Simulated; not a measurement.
# Cu2Ni2Bi3, PBE: a self-consistent calculation at fixed positions

Program: an electronic-structure code (development build), plane waves with its own PAW datasets. The cell is a crystal's, with a point defect. It was generated, and needn't be a real material.

## Input

Lengths are in Å, energies in eV and positions fractional. Keys for the starting density, mixing and convergence are left out.

```yaml
crystal:
  lattice:
    - [4.42889, 0.123886, 0.032286]
    - [2.065514, -5.254372, 0.112637]
    - [-0.054142, 0.134604, -7.183494]
  atoms:
    - { symbol: Cu, position: [0.788518, 0.435654, 0.735896] }
    - { symbol: Cu, position: [0.199848, 0.567041, 0.254957] }
    - { symbol: Ni, position: [0.094782, 0.835842, 0.734566] }
    - { symbol: Ni, position: [0.907905, 0.194965, 0.273527] }
    - { symbol: Bi, position: [0.361241, 0.288608, 0.9726] }
    - { symbol: Bi, position: [0.663525, 0.697207, 0.427476] }
    - { symbol: Bi, position: [0.35082, 0.270855, 0.572516] }
kpoints:
  mp_grid: { grid: [4, 4, 3], shift: [0.0, 0.5, 0.5] }
magnetization:
  spin_polarized: false
scf:
  occupations: { method: fermi_dirac }
  lower_state_search: "off"
hamiltonian:
  pseudopotentials: { kind: paw }
  xc: pbe
basis:
  ecutwfc: 420
```

## Result

- Free energy: -62114.1636 eV per cell, -8873.4519 eV per atom (its zero depends on the PAW datasets)
- Energy extrapolated to zero smearing: -62114.0681 eV per cell
- Valence electrons: 119
- k-points at the start of the run: 24
- Spin: not polarised

Electrons near each atom are the smooth valence density's integral over a sphere (radii in Å: Cu 1.40, Ni 1.38, Bi 1.40). The spheres may overlap, only waves up to 11 Å⁻¹ are summed, and the values aren't ionic charges.

| Atom | Electrons |
|---|---|
| Cu 1 | 18.49 |
| Cu 2 | 18.58 |
| Ni 3 | 16.99 |
| Ni 4 | 17.10 |
| Bi 5 | 12.86 |
| Bi 6 | 12.91 |
| Bi 7 | 12.93 |

Long-wave Fourier components of the smooth valence density, as its integral over the cell times exp(-iG·r), in electrons:

| h k l | d, Å | Re | Im |
|---|---|---|---|
| 0 0 1 | 7.179 | -16.9 | 2.27 |
| 0 1 0 | 5.307 | -26.0 | -13.1 |
| 0 1 -1 | 4.346 | 5.81 | -11.7 |
| 0 1 1 | 4.193 | -1.71 | -5.18 |
| 1 0 0 | 4.167 | 16.4 | -7.31 |
| 1 1 0 | 4.004 | 10.5 | 4.76 |
| 1 0 -1 | 3.605 | 5.66 | -6.23 |
| 1 0 1 | 3.603 | -5.92 | -11.3 |
| 0 0 2 | 3.590 | -39.1 | 2.77 |
| 1 1 -1 | 3.541 | -6.08 | 8.30 |
| 1 1 1 | 3.454 | 11.2 | 10.6 |
| 0 1 -2 | 3.026 | 16.2 | -6.61 |
| 0 1 2 | 2.923 | 6.59 | -6.88 |
| 1 -1 0 | 2.842 | -1.54 | -6.39 |

This state isn't known to be the ground state.
